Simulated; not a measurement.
# Al4I2La4, PBE: a self-consistent calculation at fixed positions

Program: an electronic-structure code (development build), plane waves with its own PAW datasets. The cell matches entry 1535086 of the Crystallography Open Database, at 1.034 times its volume per atom.

## Input

Lengths are in Å, energies in eV and positions fractional. Keys for the starting density, mixing and convergence are left out.

```yaml
crystal:
  lattice:
    - [4.42002, 0.0, 0.0]
    - [-2.21001, 3.82785, 0.0]
    - [0.0, 0.0, 17.79918]
  atoms:
    - { symbol: Al, position: [0.6667, 0.3333, 0.006] }
    - { symbol: Al, position: [0.3334, 0.6667, 0.506] }
    - { symbol: Al, position: [0.6667, 0.3333, 0.494] }
    - { symbol: Al, position: [0.3333, 0.6666, 0.994] }
    - { symbol: I, position: [0.3333, 0.6667, 0.25] }
    - { symbol: I, position: [0.6666, 0.3333, 0.75] }
    - { symbol: La, position: [0.0, 0.0, 0.11982] }
    - { symbol: La, position: [0.0, 0.0, 0.61982] }
    - { symbol: La, position: [0.0, 0.0, 0.38018] }
    - { symbol: La, position: [0.0, 0.0, 0.88018] }
kpoints:
  mp_grid: { grid: [5, 5, 1], shift: [0.0, 0.0, 0.5] }
magnetization:
  spin_polarized: false
scf:
  occupations: { method: fermi_dirac }
  lower_state_search: "off"
hamiltonian:
  pseudopotentials: { kind: paw }
  xc: pbe
basis:
  ecutwfc: 420
```

## Result

- Free energy: -42184.2497 eV per cell, -4218.4250 eV per atom (its zero depends on the PAW datasets)
- Energy extrapolated to zero smearing: -42184.1442 eV per cell
- Valence electrons: 90
- k-points at the start of the run: 13
- Spin: not polarised

Electrons near each atom are the smooth valence density's integral over a sphere (radii in Å: Al 1.40, I 1.40, La 1.40). The spheres may overlap, only waves up to 11 Å⁻¹ are summed, and the values aren't ionic charges.

| Atom | Electrons |
|---|---|
| Al 1 | 2.20 |
| Al 2 | 2.20 |
| Al 3 | 2.20 |
| Al 4 | 2.20 |
| I 5 | 15.13 |
| I 6 | 15.13 |
| La 7 | 8.19 |
| La 8 | 8.19 |
| La 9 | 8.19 |
| La 10 | 8.19 |

Long-wave Fourier components of the smooth valence density, as its integral over the cell times exp(-iG·r), in electrons:

| h k l | d, Å | Re | Im |
|---|---|---|---|
| 0 0 2 | 8.900 | -18.8 | 0.00 |
| 0 0 4 | 4.450 | 5.73 | 0.00 |
| 0 1 0 | 3.828 | 8.05 | 0.00 |
| 1 0 0 | 3.828 | 8.03 | 0.00 |
| 1 -1 0 | 3.828 | 8.03 | 0.00 |
| 0 1 1 | 3.742 | 20.4 | 0.00 |
| 0 1 -1 | 3.742 | -20.4 | 0.00 |
| 1 0 1 | 3.742 | -20.4 | -0.01 |
| 1 0 -1 | 3.742 | 20.4 | 0.01 |
| 1 -1 1 | 3.742 | 20.4 | 0.01 |
| 1 -1 -1 | 3.742 | -20.4 | -0.01 |
| 0 1 2 | 3.516 | 11.0 | 0.00 |
| 0 1 -2 | 3.516 | 11.0 | 0.00 |
| 1 0 2 | 3.516 | 11.0 | 0.00 |

This state isn't known to be the ground state.
